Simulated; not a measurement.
# Te4K4Na4, a composed functional: a self-consistent calculation at fixed positions

Program: an electronic-structure code (development build), plane waves with its own PAW datasets. The cell is a slab in vacuum. It was generated, and needn't be a real material.

## Input

Lengths are in Å, energies in eV and positions fractional. Keys for the starting density, mixing and convergence are left out.

```yaml
crystal:
  lattice:
    - [8.293829, 0.0, 0.0]
    - [0.030203, 10.346938, 0.0]
    - [0.0, 0.0, 20.17083914]
  atoms:
    - { symbol: Te, position: [0.268947, 0.710796, 0.57741858] }
    - { symbol: Te, position: [0.162469, 0.179427, 0.57081759] }
    - { symbol: Te, position: [0.789094, 0.460178, 0.51957736] }
    - { symbol: Te, position: [0.692242, 0.959577, 0.51141768] }
    - { symbol: K, position: [0.982942, 0.184518, 0.42140042] }
    - { symbol: K, position: [0.474183, 0.644675, 0.42764991] }
    - { symbol: K, position: [0.512199, 0.27034, 0.43767058] }
    - { symbol: K, position: [0.998419, 0.778977, 0.45607715] }
    - { symbol: Na, position: [0.141576, 0.448301, 0.50897195] }
    - { symbol: Na, position: [0.373857, 0.943223, 0.5180896] }
    - { symbol: Na, position: [0.631944, 0.718411, 0.56740111] }
    - { symbol: Na, position: [0.851049, 0.213817, 0.57859958] }
kpoints:
  mp_grid: { grid: [2, 2, 1], shift: [0.0, 0.5, 0.0] }
magnetization:
  spin_polarized: false
scf:
  occupations: { method: fermi_dirac }
  lower_state_search: "off"
hamiltonian:
  pseudopotentials: { kind: paw }
  xc: { exchange: b88, correlation: lyp }
efield:
  axis: 3
  dipole_correction: true
basis:
  ecutwfc: 420
```

## Result

- Free energy: -40127.6739 eV per cell, -3343.9728 eV per atom (its zero depends on the PAW datasets)
- Energy extrapolated to zero smearing: -40127.5860 eV per cell
- Valence electrons: 136
- k-points at the start of the run: 2
- Spin: not polarised

Electrons near each atom are the smooth valence density's integral over a sphere (radii in Å: Te 1.40, K 1.40, Na 1.40). The spheres may overlap, only waves up to 11 Å⁻¹ are summed, and the values aren't ionic charges.

| Atom | Electrons |
|---|---|
| Te 1 | 14.12 |
| Te 2 | 14.14 |
| Te 3 | 14.16 |
| Te 4 | 14.20 |
| K 5 | 7.83 |
| K 6 | 7.82 |
| K 7 | 7.81 |
| K 8 | 7.83 |
| Na 9 | 8.29 |
| Na 10 | 8.42 |
| Na 11 | 8.31 |
| Na 12 | 8.39 |

Long-wave Fourier components of the smooth valence density, as its integral over the cell times exp(-iG·r), in electrons:

| h k l | d, Å | Re | Im |
|---|---|---|---|
| 0 0 1 | 20.171 | -126 | 13.2 |
| 0 1 0 | 10.347 | 1.63 | 0.28 |
| 0 0 2 | 10.085 | 98.6 | -23.5 |
| 0 1 1 | 9.206 | -3.64 | 0.93 |
| 0 1 -1 | 9.206 | 0.57 | -2.35 |
| 1 0 0 | 8.294 | 3.15 | 1.54 |
| 1 0 1 | 7.671 | 2.61 | -0.27 |
| 1 0 -1 | 7.671 | -7.88 | -5.87 |
| 0 1 2 | 7.222 | 4.59 | -1.01 |
| 0 1 -2 | 7.222 | -2.10 | 4.63 |
| 0 0 3 | 6.724 | -62.4 | 28.7 |
| 1 1 0 | 6.481 | 2.61 | -22.5 |
| 1 -1 0 | 6.462 | -8.35 | 21.7 |
| 1 0 2 | 6.406 | -7.13 | 2.23 |

This state isn't known to be the ground state.
